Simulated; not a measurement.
# Cm2Cl6, a composed functional: a self-consistent calculation at fixed positions

Program: an electronic-structure code (development build), plane waves with its own PAW datasets. The cell is strained, with displaced atoms. It was generated, and needn't be a real material.

## Input

Lengths are in Å, energies in eV and positions fractional. Keys for the starting density, mixing and convergence are left out.

```yaml
crystal:
  lattice:
    - [3.579278, 6.38249, -0.02441]
    - [-3.689122, 6.445908, 0.028106]
    - [-0.029803, 0.001211, 4.198706]
  atoms:
    - { symbol: Cm, position: [0.355043, 0.356026, 0.356397] }
    - { symbol: Cm, position: [0.652453, 0.679419, 0.74177] }
    - { symbol: Cl, position: [0.405944, 0.954474, 0.31696] }
    - { symbol: Cl, position: [0.061328, 0.356371, 0.760534] }
    - { symbol: Cl, position: [0.670635, 0.427183, 0.242254] }
    - { symbol: Cl, position: [0.627969, 0.11349, 0.782891] }
    - { symbol: Cl, position: [0.908607, 0.666456, 0.171553] }
    - { symbol: Cl, position: [0.272228, 0.616341, 0.717738] }
kpoints:
  mp_grid: { grid: [3, 3, 4], shift: [0.0, 0.0, 0.5] }
magnetization:
  spin_polarized: false
scf:
  occupations: { method: fermi_dirac, width: 0.1407 }
  lower_state_search: "off"
hamiltonian:
  pseudopotentials: { kind: paw }
  xc:
    exchange: { pbe: { weight: 1.0, kappa: 1.296, mu: 0.1462 } }
    correlation: pbe
basis:
  ecutwfc: 420
```

## Result

- Free energy: -38464.6993 eV per cell, -4808.0874 eV per atom (its zero depends on the PAW datasets)
- Energy extrapolated to zero smearing: -38463.5239 eV per cell
- Valence electrons: 78
- k-points at the start of the run: 18
- Spin: not polarised

Electrons near each atom are the smooth valence density's integral over a sphere (radii in Å: Cm 1.40, Cl 1.28). The spheres may overlap, only waves up to 11 Å⁻¹ are summed, and the values aren't ionic charges.

| Atom | Electrons |
|---|---|
| Cm 1 | 15.60 |
| Cm 2 | 15.45 |
| Cl 3 | 6.27 |
| Cl 4 | 6.27 |
| Cl 5 | 6.29 |
| Cl 6 | 6.24 |
| Cl 7 | 6.30 |
| Cl 8 | 6.39 |

Long-wave Fourier components of the smooth valence density, as its integral over the cell times exp(-iG·r), in electrons:

| h k l | d, Å | Re | Im |
|---|---|---|---|
| 1 1 0 | 6.413 | -16.4 | 3.07 |
| 0 1 0 | 6.370 | -22.1 | 1.31 |
| 1 0 0 | 6.277 | -20.1 | 1.76 |
| 0 0 1 | 4.198 | -7.63 | 3.46 |
| 1 2 0 | 3.713 | 15.1 | -5.37 |
| 2 1 0 | 3.658 | 13.4 | -2.82 |
| 1 -1 0 | 3.634 | 10.9 | 0.18 |
| 0 1 1 | 3.526 | -8.19 | 4.67 |
| 1 1 1 | 3.513 | 10.0 | -5.62 |
| 1 1 -1 | 3.512 | -9.07 | -2.13 |
| 1 0 -1 | 3.509 | 16.9 | 7.09 |
| 0 1 -1 | 3.485 | 13.7 | 4.70 |
| 1 0 1 | 3.470 | -2.14 | 10.1 |
| 2 2 0 | 3.207 | -12.7 | 7.72 |

This state isn't known to be the ground state.
